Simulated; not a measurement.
# TeTm2O2, PBE: a self-consistent calculation at fixed positions

Program: an electronic-structure code (development build), plane waves with its own PAW datasets. The cell is a known structure type with other elements put in, then strained and with its atoms displaced. It was generated, and needn't be a real material.

## Input

Lengths are in Å, energies in eV and positions fractional. Keys for the starting density, mixing and convergence are left out.

```yaml
crystal:
  lattice:
    - [-0.064985, 4.028914, 0.028371]
    - [3.963341, -0.064985, -0.033856]
    - [2.002874, 1.936968, -6.123807]
  atoms:
    - { symbol: Te, position: [0.09096, 0.008219, 0.990166] }
    - { symbol: Tm, position: [0.321912, 0.422563, 0.277513] }
    - { symbol: Tm, position: [0.65017, 0.655743, 0.724036] }
    - { symbol: O, position: [0.196371, 0.745527, 0.526444] }
    - { symbol: O, position: [0.784326, 0.211767, 0.47306] }
kpoints:
  mp_grid: { grid: [5, 5, 3], shift: [0.0, 0.5, 0.5] }
magnetization:
  spin_polarized: false
scf:
  occupations: { method: fermi_dirac }
  lower_state_search: "off"
hamiltonian:
  pseudopotentials: { kind: paw }
  xc: pbe
basis:
  ecutwfc: 420
```

## Result

- Free energy: -33942.9610 eV per cell, -6788.5922 eV per atom (its zero depends on the PAW datasets)
- Energy extrapolated to zero smearing: -33942.5602 eV per cell
- Valence electrons: 74
- k-points at the start of the run: 38
- Spin: not polarised

Electrons near each atom are the smooth valence density's integral over a sphere (radii in Å: Te 1.40, Tm 1.40, O 0.95). The spheres may overlap, only waves up to 11 Å⁻¹ are summed, and the values aren't ionic charges.

| Atom | Electrons |
|---|---|
| Te 1 | 14.24 |
| Tm 2 | 20.84 |
| Tm 3 | 20.85 |
| O 4 | 5.57 |
| O 5 | 5.58 |

Long-wave Fourier components of the smooth valence density, as its integral over the cell times exp(-iG·r), in electrons:

| h k l | d, Å | Re | Im |
|---|---|---|---|
| 0 0 1 | 6.120 | -4.32 | 0.87 |
| 1 0 0 | 3.841 | -5.79 | -7.66 |
| 1 0 1 | 3.809 | -18.0 | -7.90 |
| 0 1 1 | 3.788 | -9.76 | 4.45 |
| 0 1 0 | 3.750 | -13.1 | 5.95 |
| 0 0 2 | 3.060 | -11.9 | 1.50 |
| 1 0 -1 | 2.886 | 32.0 | -2.98 |
| 1 -1 0 | 2.871 | 27.4 | 5.74 |
| 0 1 2 | 2.866 | 40.1 | -5.98 |
| 1 0 2 | 2.846 | 30.9 | -2.16 |
| 0 1 -1 | 2.818 | 32.4 | -6.57 |
| 1 1 1 | 2.780 | 28.7 | -11.2 |
| 1 -1 -1 | 2.622 | 1.58 | -9.35 |
| 1 -1 1 | 2.577 | 18.6 | -2.91 |

This state isn't known to be the ground state.
